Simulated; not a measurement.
# Lu4Si4Mn4, r2SCAN: a self-consistent calculation at fixed positions

Program: an electronic-structure code (development build), plane waves with its own PAW datasets. The cell is a slab in vacuum. It was generated, and needn't be a real material.

## Input

Lengths are in Å, energies in eV and positions fractional. Keys for the starting density, mixing and convergence are left out.

```yaml
crystal:
  lattice:
    - [7.801959, 0.0, 0.0]
    - [0.000333, 6.796104, 0.0]
    - [0.0, 0.0, 12.076518]
  atoms:
    - { symbol: Lu, position: [0.659818, 0.044073, 0.247995] }
    - { symbol: Lu, position: [0.159205, 0.487421, 0.081122] }
    - { symbol: Lu, position: [0.810485, 0.533619, 0.239873] }
    - { symbol: Lu, position: [0.332132, 0.965584, 0.084979] }
    - { symbol: Si, position: [0.37198, 0.280732, 0.244216] }
    - { symbol: Si, position: [0.87661, 0.208366, 0.082095] }
    - { symbol: Si, position: [0.127564, 0.773403, 0.23737] }
    - { symbol: Si, position: [0.616828, 0.731848, 0.08233] }
    - { symbol: Mn, position: [0.047872, 0.135143, 0.242615] }
    - { symbol: Mn, position: [0.568905, 0.371968, 0.072546] }
    - { symbol: Mn, position: [0.444121, 0.642764, 0.250856] }
    - { symbol: Mn, position: [0.934908, 0.863156, 0.081689] }
kpoints:
  mp_grid: { grid: [3, 3, 1], shift: [0.5, 0.0, 0.0] }
magnetization:
  spin_polarized: false
scf:
  occupations: { method: fermi_dirac }
  lower_state_search: "off"
hamiltonian:
  pseudopotentials: { kind: paw }
  xc: r2scan
basis:
  ecutwfc: 500
```

## Result

- Free energy: -77135.0454 eV per cell, -6427.9204 eV per atom (its zero depends on the PAW datasets)
- Energy extrapolated to zero smearing: -77134.7190 eV per cell
- Valence electrons: 176
- k-points at the start of the run: 5
- Spin: not polarised

Electrons near each atom are the smooth valence density's integral over a sphere (radii in Å: Lu 1.40, Si 1.40, Mn 1.40). The spheres may overlap, only waves up to 11 Å⁻¹ are summed, and the values aren't ionic charges.

| Atom | Electrons |
|---|---|
| Lu 1 | 22.82 |
| Lu 2 | 22.81 |
| Lu 3 | 22.82 |
| Lu 4 | 22.85 |
| Si 5 | 3.24 |
| Si 6 | 3.37 |
| Si 7 | 3.35 |
| Si 8 | 3.36 |
| Mn 9 | 14.30 |
| Mn 10 | 14.22 |
| Mn 11 | 14.29 |
| Mn 12 | 14.37 |

Long-wave Fourier components of the smooth valence density, as the integral over the cell of the density times exp(-iG·r), in electrons:

| h k l | d, Å | Re | Im |
|---|---|---|---|
| 0 0 1 | 12.076 | 77.2 | -127 |
| 1 0 0 | 7.802 | -2.49 | 3.71 |
| 0 1 0 | 6.796 | -0.55 | 2.77 |
| 1 0 1 | 6.553 | 16.6 | -15.8 |
| 1 0 -1 | 6.553 | -12.7 | -21.1 |
| 0 0 2 | 6.038 | -36.9 | -71.7 |
| 0 1 1 | 5.923 | -0.24 | 2.01 |
| 0 1 -1 | 5.923 | -2.99 | 3.37 |
| 1 1 0 | 5.125 | -3.18 | -1.99 |
| 1 -1 0 | 5.124 | -11.2 | -2.22 |
| 1 0 2 | 4.775 | -13.9 | -39.1 |
| 1 0 -2 | 4.775 | 20.6 | -32.1 |
| 1 1 1 | 4.718 | -9.92 | 10.8 |
| 1 1 -1 | 4.718 | 5.47 | 5.26 |

This state isn't known to be the ground state. Spin polarisation was switched off, and a magnetic state may lie much lower.
